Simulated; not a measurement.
# InCe, r2SCAN: a self-consistent calculation at fixed positions

Program: an electronic-structure code (development build), plane waves with its own PAW datasets. The cell is a known structure type with other elements put in, then strained and with its atoms displaced. It was generated, and needn't be a real material.

## Input

Lengths are in Å, energies in eV and positions fractional. Keys for the starting density, mixing and convergence are left out.

```yaml
crystal:
  lattice:
    - [-0.03515, 3.388088, 3.365971]
    - [3.324331, -0.002282, 3.333102]
    - [3.324748, 3.355636, -0.002698]
  atoms:
    - { symbol: In, position: [0.965772, 0.950715, 0.988212] }
    - { symbol: Ce, position: [0.302781, 0.242059, 0.262314] }
kpoints:
  mp_grid: { grid: [5, 5, 5], shift: [0.0, 0.5, 0.5] }
magnetization:
  spin_polarized: false
scf:
  occupations: { method: fermi_dirac }
  lower_state_search: standard
hamiltonian:
  pseudopotentials: { kind: paw }
  xc: r2scan
basis:
  ecutwfc: 500
```

## Result

- Free energy: -12199.4971 eV per cell, -6099.7486 eV per atom (its zero depends on the PAW datasets)
- Energy extrapolated to zero smearing: -12199.4037 eV per cell
- Valence electrons: 25
- k-points at the start of the run: 63
- Spin: not polarised

Electrons near each atom are the smooth valence density's integral over a sphere (radii in Å: In 1.40, Ce 1.40). The spheres may overlap, only waves up to 11 Å⁻¹ are summed, and the values aren't ionic charges.

| Atom | Electrons |
|---|---|
| In 1 | 11.80 |
| Ce 2 | 9.42 |

Long-wave Fourier components of the smooth valence density, as its integral over the cell times exp(-iG·r), in electrons:

| h k l | d, Å | Re | Im |
|---|---|---|---|
| 1 0 0 | 3.913 | 6.99 | -4.03 |
| 0 0 1 | 3.863 | 8.71 | -5.62 |
| 0 1 0 | 3.862 | 9.09 | -3.49 |
| 1 1 1 | 3.859 | 9.89 | 11.2 |
| 1 0 1 | 3.373 | 2.99 | 4.52 |
| 1 1 0 | 3.351 | 1.99 | 5.63 |
| 0 1 1 | 3.342 | 2.31 | 3.22 |
| 2 1 1 | 2.388 | 6.27 | 2.42 |
| 1 -1 0 | 2.386 | 8.45 | -1.60 |
| 1 0 -1 | 2.379 | 8.50 | 0.12 |
| 0 1 -1 | 2.366 | 8.43 | 1.71 |
| 1 1 2 | 2.362 | 7.15 | 2.42 |
| 1 2 1 | 2.354 | 6.26 | 3.71 |
| 2 0 1 | 2.044 | 5.32 | 3.54 |

This state isn't known to be the ground state.
